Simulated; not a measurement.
# Zn2V4O8, PBE +U: a self-consistent calculation at fixed positions

Program: an electronic-structure code (development build), plane waves with its own PAW datasets. The cell matches entry 9009795 of the Crystallography Open Database, at 0.993 times its volume per atom.

## Input

Lengths are in Å, energies in eV and positions fractional. Keys for the starting density, mixing and convergence are left out.

```yaml
crystal:
  lattice:
    - [0.0, 4.18696117, 4.18696117]
    - [4.18696117, 0.0, 4.18696117]
    - [4.18696117, 4.18696117, 0.0]
  atoms:
    - { symbol: Zn, position: [0.0, 0.0, 0.0] }
    - { symbol: Zn, position: [0.25, 0.25, 0.25] }
    - { symbol: V, position: [0.625, 0.625, 0.625] }
    - { symbol: V, position: [0.125, 0.625, 0.625] }
    - { symbol: V, position: [0.625, 0.625, 0.125] }
    - { symbol: V, position: [0.625, 0.125, 0.625] }
    - { symbol: O, position: [0.389, 0.389, 0.389] }
    - { symbol: O, position: [0.417, 0.861, 0.861] }
    - { symbol: O, position: [0.389, 0.389, 0.833] }
    - { symbol: O, position: [0.861, 0.417, 0.861] }
    - { symbol: O, position: [0.833, 0.389, 0.389] }
    - { symbol: O, position: [0.861, 0.861, 0.861] }
    - { symbol: O, position: [0.389, 0.833, 0.389] }
    - { symbol: O, position: [0.861, 0.861, 0.417] }
kpoints:
  mp_grid: { grid: [4, 4, 4], shift: [0.0, 0.0, 0.0] }
magnetization:
  spin_polarized: true
scf:
  occupations: { method: fermi_dirac }
hamiltonian:
  pseudopotentials: { kind: paw }
  xc: pbe
  hubbard:
    projectors: all-electron-ortho-atomic
    sites: [{ species: V, l: d, u: 5.75, j: 0.86 }]
basis:
  ecutwfc: 420
```

## Result

- Free energy: -22824.6266 eV per cell, -1630.3305 eV per atom (its zero depends on the PAW datasets)
- Energy extrapolated to zero smearing: -22824.6266 eV per cell
- Valence electrons: 124
- k-points at the start of the run: 36 (the crystal's symmetry wasn't imposed)
- Spin: collinear
- Total spin moment of the cell: about 0.0 μB

Electrons near each atom are the smooth valence density's integral over a sphere (radii in Å: Zn 1.40, V 1.40, O 0.95). The spheres may overlap, only waves up to 11 Å⁻¹ are summed, and the values aren't ionic charges. The spin moments are the program's own, from other spheres that don't overlap.

| Atom | Electrons | Spin moment, μB |
|---|---|---|
| Zn 1 | 11.54 | 0.00 |
| Zn 2 | 11.54 | 0.00 |
| V 3 | 13.00 | 1.48 |
| V 4 | 13.00 | -1.48 |
| V 5 | 13.00 | 1.48 |
| V 6 | 13.00 | -1.48 |
| O 7 | 5.82 | -0.02 |
| O 8 | 5.82 | 0.02 |
| O 9 | 5.82 | 0.00 |
| O 10 | 5.82 | 0.00 |
| O 11 | 5.82 | 0.02 |
| O 12 | 5.82 | -0.02 |
| O 13 | 5.82 | 0.00 |
| O 14 | 5.82 | 0.00 |

Long-wave Fourier components of the smooth valence density, as its integral over the cell times exp(-iG·r), in electrons:

| h k l | d, Å | Re | Im |
|---|---|---|---|
| 0 0 1 | 4.835 | -8.79 | 8.79 |
| 0 1 0 | 4.835 | -8.79 | 8.79 |
| 1 0 0 | 4.835 | -8.80 | 8.80 |
| 1 1 1 | 4.835 | -8.80 | -8.80 |
| 0 1 -1 | 2.961 | 17.9 | 0.00 |
| 1 0 -1 | 2.961 | 17.8 | 0.00 |
| 1 1 2 | 2.961 | 17.8 | 0.00 |
| 1 2 1 | 2.961 | 17.8 | 0.00 |
| 1 -1 0 | 2.961 | 17.8 | 0.00 |
| 2 1 1 | 2.961 | 17.9 | 0.00 |
| 0 1 2 | 2.525 | 16.8 | 16.8 |
| 0 2 1 | 2.525 | 16.8 | 16.8 |
| 1 0 2 | 2.525 | 16.8 | 16.8 |
| 1 1 -1 | 2.525 | 16.8 | -16.8 |

This state isn't known to be the ground state.
